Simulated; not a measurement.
# Eu6S8, PBE: a self-consistent calculation at fixed positions

Program: an electronic-structure code (development build), plane waves with its own PAW datasets. The cell matches entry 8103538 of the Crystallography Open Database, at 0.986 times its volume per atom.

## Input

Lengths are in Å, energies in eV and positions fractional. Keys for the starting density, mixing and convergence are left out.

```yaml
crystal:
  lattice:
    - [-4.136819, 4.136819, 4.136819]
    - [4.136819, -4.136819, 4.136819]
    - [4.136819, 4.136819, -4.136819]
  atoms:
    - { symbol: Eu, position: [0.25, 0.625, 0.375] }
    - { symbol: Eu, position: [0.375, 0.25, 0.625] }
    - { symbol: Eu, position: [0.75, 0.875, 0.125] }
    - { symbol: Eu, position: [0.125, 0.75, 0.875] }
    - { symbol: Eu, position: [0.625, 0.375, 0.25] }
    - { symbol: Eu, position: [0.875, 0.125, 0.75] }
    - { symbol: S, position: [0.1478, 0.1478, 0.1478] }
    - { symbol: S, position: [0.8522, 0.5, 0.0] }
    - { symbol: S, position: [0.5, 0.0, 0.3522] }
    - { symbol: S, position: [0.0, 0.8522, 0.5] }
    - { symbol: S, position: [0.3522, 0.5, 0.0] }
    - { symbol: S, position: [0.6478, 0.6478, 0.6478] }
    - { symbol: S, position: [0.0, 0.3522, 0.5] }
    - { symbol: S, position: [0.5, 0.0, 0.8522] }
kpoints:
  mp_grid: { grid: [3, 3, 3], shift: [0.5, 0.5, 0.5] }
magnetization:
  spin_polarized: false
scf:
  occupations: { method: fermi_dirac }
  lower_state_search: "off"
hamiltonian:
  pseudopotentials: { kind: paw }
  xc: pbe
basis:
  ecutwfc: 420
```

## Result

- Free energy: -59804.9434 eV per cell, -4271.7817 eV per atom (its zero depends on the PAW datasets)
- Energy extrapolated to zero smearing: -59802.5680 eV per cell
- Valence electrons: 150
- k-points at the start of the run: 4
- Spin: not polarised

Electrons near each atom are the smooth valence density's integral over a sphere (radii in Å: Eu 1.40, S 1.32). The spheres may overlap, only waves up to 11 Å⁻¹ are summed, and the values aren't ionic charges.

| Atom | Electrons |
|---|---|
| Eu 1 | 14.80 |
| Eu 2 | 14.80 |
| Eu 3 | 14.80 |
| Eu 4 | 14.80 |
| Eu 5 | 14.80 |
| Eu 6 | 14.80 |
| S 7 | 5.44 |
| S 8 | 5.44 |
| S 9 | 5.44 |
| S 10 | 5.44 |
| S 11 | 5.44 |
| S 12 | 5.44 |
| S 13 | 5.44 |
| S 14 | 5.44 |

Long-wave Fourier components of the smooth valence density, as its integral over the cell times exp(-iG·r), in electrons:

| h k l | d, Å | Re | Im |
|---|---|---|---|
| 0 1 1 | 3.378 | 13.1 | 23.8 |
| 0 1 -2 | 3.378 | 13.1 | 23.8 |
| 1 0 1 | 3.378 | 13.1 | 23.8 |
| 1 0 -2 | 3.378 | -13.1 | -23.8 |
| 1 -2 0 | 3.378 | 13.1 | 23.8 |
| 1 -2 1 | 3.378 | -13.1 | -23.8 |
| 2 -1 0 | 3.378 | -13.1 | 23.8 |
| 2 -1 -1 | 3.378 | -13.1 | 23.8 |
| 0 2 -1 | 3.378 | -13.1 | 23.8 |
| 1 1 0 | 3.378 | 13.1 | 23.8 |
| 1 1 -2 | 3.378 | -13.1 | -23.8 |
| 2 0 -1 | 3.378 | 13.1 | -23.8 |
| 0 0 2 | 2.925 | -11.4 | 0.00 |
| 0 2 0 | 2.925 | -11.4 | 0.00 |

This state isn't known to be the ground state.
